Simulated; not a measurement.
# CrCaF6, a composed functional: a self-consistent calculation at fixed positions

Program: an electronic-structure code (development build), plane waves with its own PAW datasets. The cell is strained, with displaced atoms. It was generated, and needn't be a real material.

## Input

Lengths are in Å, energies in eV and positions fractional. Keys for the starting density, mixing and convergence are left out.

```yaml
crystal:
  lattice:
    - [2.674499, 4.697074, -0.024258]
    - [-2.664105, 4.691073, 0.02139]
    - [-0.043823, -3.130847, 4.834301]
  atoms:
    - { symbol: Cr, position: [0.985893, 0.977581, 0.021296] }
    - { symbol: Ca, position: [0.485562, 0.517813, 0.455536] }
    - { symbol: F, position: [0.245699, 0.656246, 0.790672] }
    - { symbol: F, position: [0.933658, 0.239439, 0.789043] }
    - { symbol: F, position: [0.686834, 0.912555, 0.815886] }
    - { symbol: F, position: [0.772134, 0.41378, 0.2153] }
    - { symbol: F, position: [0.068873, 0.80218, 0.233273] }
    - { symbol: F, position: [0.380338, 0.088745, 0.239783] }
kpoints:
  mp_grid: { grid: [4, 4, 4], shift: [0.0, 0.0, 0.5] }
magnetization:
  spin_polarized: false
scf:
  occupations: { method: fermi_dirac }
  lower_state_search: "off"
hamiltonian:
  pseudopotentials: { kind: paw }
  xc:
    exchange: { pbe: { weight: 1.0, kappa: 0.634, mu: 0.143 } }
    correlation: pbesol
basis:
  ecutwfc: 420
```

## Result

- Free energy: -9969.1096 eV per cell, -1246.1387 eV per atom (its zero depends on the PAW datasets)
- Energy extrapolated to zero smearing: -9968.9275 eV per cell
- Valence electrons: 66
- k-points at the start of the run: 32
- Spin: not polarised

Electrons near each atom are the smooth valence density's integral over a sphere (radii in Å: Cr 1.40, Ca 1.40, F 0.96). The spheres may overlap, only waves up to 11 Å⁻¹ are summed, and the values aren't ionic charges.

| Atom | Electrons |
|---|---|
| Cr 1 | 15.53 |
| Ca 2 | 8.46 |
| F 3 | 6.63 |
| F 4 | 6.62 |
| F 5 | 6.83 |
| F 6 | 6.64 |
| F 7 | 6.81 |
| F 8 | 6.65 |

Long-wave Fourier components of the smooth valence density, as its integral over the cell times exp(-iG·r), in electrons:

| h k l | d, Å | Re | Im |
|---|---|---|---|
| 0 0 1 | 4.833 | 12.4 | -4.29 |
| 1 1 -1 | 4.467 | 7.86 | 3.34 |
| 0 1 0 | 4.434 | 7.97 | 3.72 |
| 1 0 0 | 4.404 | 9.35 | 1.64 |
| 1 1 0 | 3.939 | 20.4 | 1.41 |
| 1 0 -1 | 3.938 | 20.1 | 1.39 |
| 0 1 -1 | 3.880 | 19.3 | 1.30 |
| 0 1 1 | 2.876 | 12.7 | 1.55 |
| 1 1 -2 | 2.870 | 11.9 | 3.26 |
| 1 0 1 | 2.837 | 12.5 | 4.81 |
| 2 1 -1 | 2.702 | -3.21 | 6.41 |
| 1 2 -1 | 2.697 | -3.38 | 5.56 |
| 1 -1 0 | 2.669 | 3.08 | -0.89 |
| 1 0 -2 | 2.477 | -0.25 | 5.36 |

This state isn't known to be the ground state.
